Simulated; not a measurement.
# Rb2MoCl4, a composed functional: a self-consistent calculation at fixed positions

Program: an electronic-structure code (development build), plane waves with its own PAW datasets. The cell is a known structure type with other elements put in, at an estimated volume. It was generated, and needn't be a real material.

## Input

Lengths are in Å, energies in eV and positions fractional. Keys for the starting density, mixing and convergence are left out.

```yaml
crystal:
  lattice:
    - [0.0, 5.18103692, 0.0]
    - [5.18103692, 0.0, 0.0]
    - [2.59051896, 2.59051896, -7.94435736]
  atoms:
    - { symbol: Rb, position: [0.362, 0.362, 0.276] }
    - { symbol: Rb, position: [0.638, 0.638, 0.724] }
    - { symbol: Mo, position: [0.0, 0.0, 0.0] }
    - { symbol: Cl, position: [0.6544, 0.1544, 0.6912] }
    - { symbol: Cl, position: [0.1544, 0.6544, 0.6912] }
    - { symbol: Cl, position: [0.3456, 0.8456, 0.3088] }
    - { symbol: Cl, position: [0.8456, 0.3456, 0.3088] }
kpoints:
  mp_grid: { grid: [4, 4, 3], shift: [0.5, 0.5, 0.5] }
magnetization:
  spin_polarized: false
scf:
  occupations: { method: cold, width: 0.018 }
  lower_state_search: "off"
hamiltonian:
  pseudopotentials: { kind: paw }
  xc: { exchange: b88, correlation: pbe }
basis:
  ecutwfc: 420
```

## Result

- Free energy: -15860.8261 eV per cell, -2265.8323 eV per atom (its zero depends on the PAW datasets)
- Energy extrapolated to zero smearing: -15860.8261 eV per cell
- Valence electrons: 60
- k-points at the start of the run: 16
- Spin: not polarised

Electrons near each atom are the smooth valence density's integral over a sphere (radii in Å: Rb 1.40, Mo 1.40, Cl 1.28). The spheres may overlap, only waves up to 11 Å⁻¹ are summed, and the values aren't ionic charges.

| Atom | Electrons |
|---|---|
| Rb 1 | 7.74 |
| Rb 2 | 7.74 |
| Mo 3 | 11.88 |
| Cl 4 | 6.22 |
| Cl 5 | 6.22 |
| Cl 6 | 6.22 |
| Cl 7 | 6.22 |

Long-wave Fourier components of the smooth valence density, as its integral over the cell times exp(-iG·r), in electrons:

| h k l | d, Å | Re | Im |
|---|---|---|---|
| 0 0 1 | 7.944 | 0.57 | 0.00 |
| 0 1 0 | 4.926 | 2.27 | 0.00 |
| 0 1 1 | 4.926 | 2.27 | 0.00 |
| 1 0 0 | 4.926 | 2.27 | 0.00 |
| 1 0 1 | 4.926 | 2.27 | 0.00 |
| 0 0 2 | 3.972 | -15.7 | 0.00 |
| 0 1 -1 | 3.704 | 18.2 | 0.00 |
| 1 0 2 | 3.704 | 18.2 | 0.00 |
| 0 1 2 | 3.704 | 18.2 | 0.00 |
| 1 0 -1 | 3.704 | 18.2 | 0.00 |
| 1 1 1 | 3.663 | 1.54 | 0.00 |
| 1 -1 0 | 3.663 | 1.54 | 0.00 |
| 1 -1 1 | 3.327 | 12.6 | 0.00 |
| 1 -1 -1 | 3.327 | 12.6 | 0.00 |

This state isn't known to be the ground state.
